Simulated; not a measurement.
# S8Mo6Ca, r2SCAN: a self-consistent calculation at fixed positions

Program: an electronic-structure code (development build), plane waves with its own PAW datasets. The cell is a known structure type with other elements put in, at an estimated volume. It was generated, and needn't be a real material.

## Input

Lengths are in Å, energies in eV and positions fractional. Keys for the starting density, mixing and convergence are left out.

```yaml
crystal:
  lattice:
    - [6.577258, 0.0, 0.0]
    - [0.115019, 6.576256, 0.0]
    - [0.115019, 0.113025, 6.575284]
  atoms:
    - { symbol: S, position: [0.379, 0.1308, 0.7357] }
    - { symbol: S, position: [0.7357, 0.379, 0.1308] }
    - { symbol: S, position: [0.1308, 0.7357, 0.379] }
    - { symbol: S, position: [0.621, 0.8692, 0.2643] }
    - { symbol: S, position: [0.2643, 0.621, 0.8692] }
    - { symbol: S, position: [0.8692, 0.2643, 0.621] }
    - { symbol: S, position: [0.241, 0.241, 0.241] }
    - { symbol: S, position: [0.759, 0.759, 0.759] }
    - { symbol: Mo, position: [0.229, 0.4192, 0.5631] }
    - { symbol: Mo, position: [0.5631, 0.229, 0.4192] }
    - { symbol: Mo, position: [0.4192, 0.5631, 0.229] }
    - { symbol: Mo, position: [0.771, 0.5808, 0.4369] }
    - { symbol: Mo, position: [0.4369, 0.771, 0.5808] }
    - { symbol: Mo, position: [0.5808, 0.4369, 0.771] }
    - { symbol: Ca, position: [0.0, 0.0, 0.0] }
kpoints:
  mp_grid: { grid: [3, 3, 3], shift: [0.0, 0.0, 0.0] }
magnetization:
  spin_polarized: false
scf:
  occupations: { method: fermi_dirac }
  lower_state_search: "off"
hamiltonian:
  pseudopotentials: { kind: paw }
  xc: r2scan
basis:
  ecutwfc: 500
```

## Result

- Free energy: -38889.1516 eV per cell, -2592.6101 eV per atom (its zero depends on the PAW datasets)
- Energy extrapolated to zero smearing: -38889.0021 eV per cell
- Valence electrons: 142
- k-points at the start of the run: 6
- Spin: not polarised

Electrons near each atom are the smooth valence density's integral over a sphere (radii in Å: S 1.32, Mo 1.40, Ca 1.40). The spheres may overlap, only waves up to 11 Å⁻¹ are summed, and the values aren't ionic charges.

| Atom | Electrons |
|---|---|
| S 1 | 5.58 |
| S 2 | 5.58 |
| S 3 | 5.58 |
| S 4 | 5.58 |
| S 5 | 5.58 |
| S 6 | 5.58 |
| S 7 | 5.53 |
| S 8 | 5.53 |
| Mo 9 | 12.96 |
| Mo 10 | 12.96 |
| Mo 11 | 12.96 |
| Mo 12 | 12.96 |
| Mo 13 | 12.96 |
| Mo 14 | 12.96 |
| Ca 15 | 8.30 |

Long-wave Fourier components of the smooth valence density, as its integral over the cell times exp(-iG·r), in electrons:

| h k l | d, Å | Re | Im |
|---|---|---|---|
| 0 0 1 | 6.575 | -32.9 | 0.00 |
| 0 1 0 | 6.575 | -32.9 | 0.00 |
| 1 0 0 | 6.575 | -32.9 | 0.00 |
| 0 1 1 | 4.690 | 16.6 | 0.00 |
| 1 0 1 | 4.690 | 16.6 | 0.00 |
| 1 1 0 | 4.690 | 16.6 | 0.00 |
| 0 1 -1 | 4.610 | 14.4 | 0.00 |
| 1 0 -1 | 4.610 | 14.4 | 0.00 |
| 1 -1 0 | 4.610 | 14.4 | 0.00 |
| 1 1 1 | 3.863 | 19.3 | 0.00 |
| 1 -1 -1 | 3.775 | 11.0 | 0.00 |
| 1 1 -1 | 3.775 | 11.0 | 0.00 |
| 1 -1 1 | 3.775 | 11.0 | 0.00 |
| 0 0 2 | 3.288 | -1.68 | 0.00 |

This state isn't known to be the ground state.
